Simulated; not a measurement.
# Cs2Ho2Zn2Te6, a composed functional: a self-consistent calculation at fixed positions

Program: an electronic-structure code (development build), plane waves with its own PAW datasets. The cell matches entry 4312035 of the Crystallography Open Database, at 0.990 times its volume per atom.

## Input

Lengths are in Å, energies in eV and positions fractional. Keys for the starting density, mixing and convergence are left out.

```yaml
crystal:
  lattice:
    - [4.361513, 0.0, 0.0]
    - [2.180757, -8.332633, 0.0]
    - [0.0, 0.0, -11.543395]
  atoms:
    - { symbol: Cs, position: [0.74448, 0.51104, 0.75] }
    - { symbol: Cs, position: [0.25552, 0.48896, 0.25] }
    - { symbol: Ho, position: [0.0, 0.0, 0.0] }
    - { symbol: Ho, position: [0.0, 0.0, 0.5] }
    - { symbol: Zn, position: [0.46034, 0.07932, 0.75] }
    - { symbol: Zn, position: [0.53966, 0.92068, 0.25] }
    - { symbol: Te, position: [0.3776, 0.2448, 0.94405] }
    - { symbol: Te, position: [0.6224, 0.7552, 0.44405] }
    - { symbol: Te, position: [0.6224, 0.7552, 0.05595] }
    - { symbol: Te, position: [0.3776, 0.2448, 0.55595] }
    - { symbol: Te, position: [0.05887, 0.88226, 0.75] }
    - { symbol: Te, position: [0.94113, 0.11774, 0.25] }
kpoints:
  mp_grid: { grid: [4, 2, 2], shift: [0.0, 0.0, 0.5] }
magnetization:
  spin_polarized: false
scf:
  occupations: { method: gaussian, width: 0.0222 }
  lower_state_search: "off"
hamiltonian:
  pseudopotentials: { kind: paw }
  xc: { exchange: { rpbe: 0.74, b88: 0.26 }, correlation: lyp }
basis:
  ecutwfc: 420
```

## Result

- Free energy: -82598.8776 eV per cell, -6883.2398 eV per atom (its zero depends on the PAW datasets)
- Energy extrapolated to zero smearing: -82598.8631 eV per cell
- Valence electrons: 180
- k-points at the start of the run: 6
- Spin: not polarised

Electrons near each atom are the smooth valence density's integral over a sphere (radii in Å: Cs 1.40, Ho 1.40, Zn 1.40, Te 1.40). The spheres may overlap, only waves up to 11 Å⁻¹ are summed, and the values aren't ionic charges.

| Atom | Electrons |
|---|---|
| Cs 1 | 6.70 |
| Cs 2 | 6.70 |
| Ho 3 | 18.95 |
| Ho 4 | 18.95 |
| Zn 5 | 11.26 |
| Zn 6 | 11.26 |
| Te 7 | 14.24 |
| Te 8 | 14.24 |
| Te 9 | 14.24 |
| Te 10 | 14.24 |
| Te 11 | 14.26 |
| Te 12 | 14.26 |

Long-wave Fourier components of the smooth valence density, as its integral over the cell times exp(-iG·r), in electrons:

| h k l | d, Å | Re | Im |
|---|---|---|---|
| 0 1 0 | 8.333 | 67.5 | 0.00 |
| 0 1 1 | 6.756 | 10.0 | 0.00 |
| 0 1 -1 | 6.756 | -10.0 | 0.00 |
| 0 0 2 | 5.772 | 16.7 | 0.00 |
| 0 1 2 | 4.745 | 9.82 | 0.00 |
| 0 1 -2 | 4.745 | 9.82 | 0.00 |
| 1 0 0 | 4.219 | 1.16 | 0.00 |
| 1 1 0 | 4.219 | 1.16 | 0.00 |
| 0 2 0 | 4.166 | 7.12 | 0.00 |
| 1 0 1 | 3.963 | 15.0 | 0.00 |
| 1 0 -1 | 3.963 | -15.0 | 0.00 |
| 1 1 1 | 3.963 | -15.0 | 0.00 |
| 1 1 -1 | 3.963 | 15.0 | 0.00 |
| 0 2 1 | 3.919 | -4.69 | 0.00 |

This state isn't known to be the ground state.
